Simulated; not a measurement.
# Li6Lu2, r2SCANh: a self-consistent calculation at fixed positions

Program: an electronic-structure code (development build), plane waves with its own PAW datasets. The cell is a known structure type with other elements put in, at an estimated volume. It was generated, and needn't be a real material.

## Input

Lengths are in Å, energies in eV and positions fractional. Keys for the starting density, mixing and convergence are left out.

```yaml
crystal:
  lattice:
    - [4.994351, 0.0, 0.0]
    - [0.0, 4.994351, 0.0]
    - [0.0, 0.0, 4.994351]
  atoms:
    - { symbol: Li, position: [0.25, 0.0, 0.5] }
    - { symbol: Li, position: [0.5, 0.75, 0.0] }
    - { symbol: Li, position: [0.75, 0.0, 0.5] }
    - { symbol: Li, position: [0.5, 0.25, 0.0] }
    - { symbol: Li, position: [0.0, 0.5, 0.75] }
    - { symbol: Li, position: [0.0, 0.5, 0.25] }
    - { symbol: Lu, position: [0.0, 0.0, 0.0] }
    - { symbol: Lu, position: [0.5, 0.5, 0.5] }
kpoints:
  mp_grid: { grid: [2, 2, 2], shift: [0, 0, 0] }
magnetization:
  spin_polarized: false
scf:
  occupations: { method: methfessel_paxton, width: 0.0149 }
hamiltonian:
  pseudopotentials: { kind: paw }
  xc: r2scanh
basis:
  ecutwfc: 500
```

## Result

The hybrid ran on the mesh above. Its free energy and density were then corrected to a 4×4×4 mesh, by adding the change that an r2SCAN run showed between the two meshes.

- Free energy: -30711.0766 eV per cell, -3838.8846 eV per atom (its zero depends on the PAW datasets)
- Valence electrons: 68
- k-points at the start of the run: 4
- Spin: not polarised

Electrons near each atom are the smooth valence density's integral over a sphere (radii in Å: Li 1.40, Lu 1.40). The spheres may overlap, only waves up to 11 Å⁻¹ are summed, and the values aren't ionic charges.

| Atom | Electrons |
|---|---|
| Li 1 | 2.99 |
| Li 2 | 2.99 |
| Li 3 | 2.99 |
| Li 4 | 2.99 |
| Li 5 | 2.99 |
| Li 6 | 2.99 |
| Lu 7 | 22.88 |
| Lu 8 | 22.88 |

Long-wave Fourier components of the smooth valence density, as its integral over the cell times exp(-iG·r), in electrons:

| h k l | d, Å | Re | Im |
|---|---|---|---|
| 0 1 1 | 3.531 | 33.1 | 0.00 |
| 0 1 -1 | 3.531 | 33.1 | 0.00 |
| 1 0 1 | 3.531 | 33.1 | 0.00 |
| 1 0 -1 | 3.531 | 33.1 | 0.00 |
| 1 1 0 | 3.531 | 33.1 | 0.00 |
| 1 -1 0 | 3.531 | 33.1 | 0.00 |
| 0 0 2 | 2.497 | 33.7 | 0.00 |
| 0 2 0 | 2.497 | 33.7 | 0.00 |
| 2 0 0 | 2.497 | 33.7 | 0.00 |
| 0 1 2 | 2.233 | 6.11 | 0.00 |
| 0 1 -2 | 2.233 | 6.11 | 0.00 |
| 0 2 1 | 2.233 | -6.11 | 0.00 |
| 0 2 -1 | 2.233 | -6.11 | 0.00 |
| 1 0 2 | 2.233 | -6.11 | 0.00 |

This state isn't known to be the ground state.
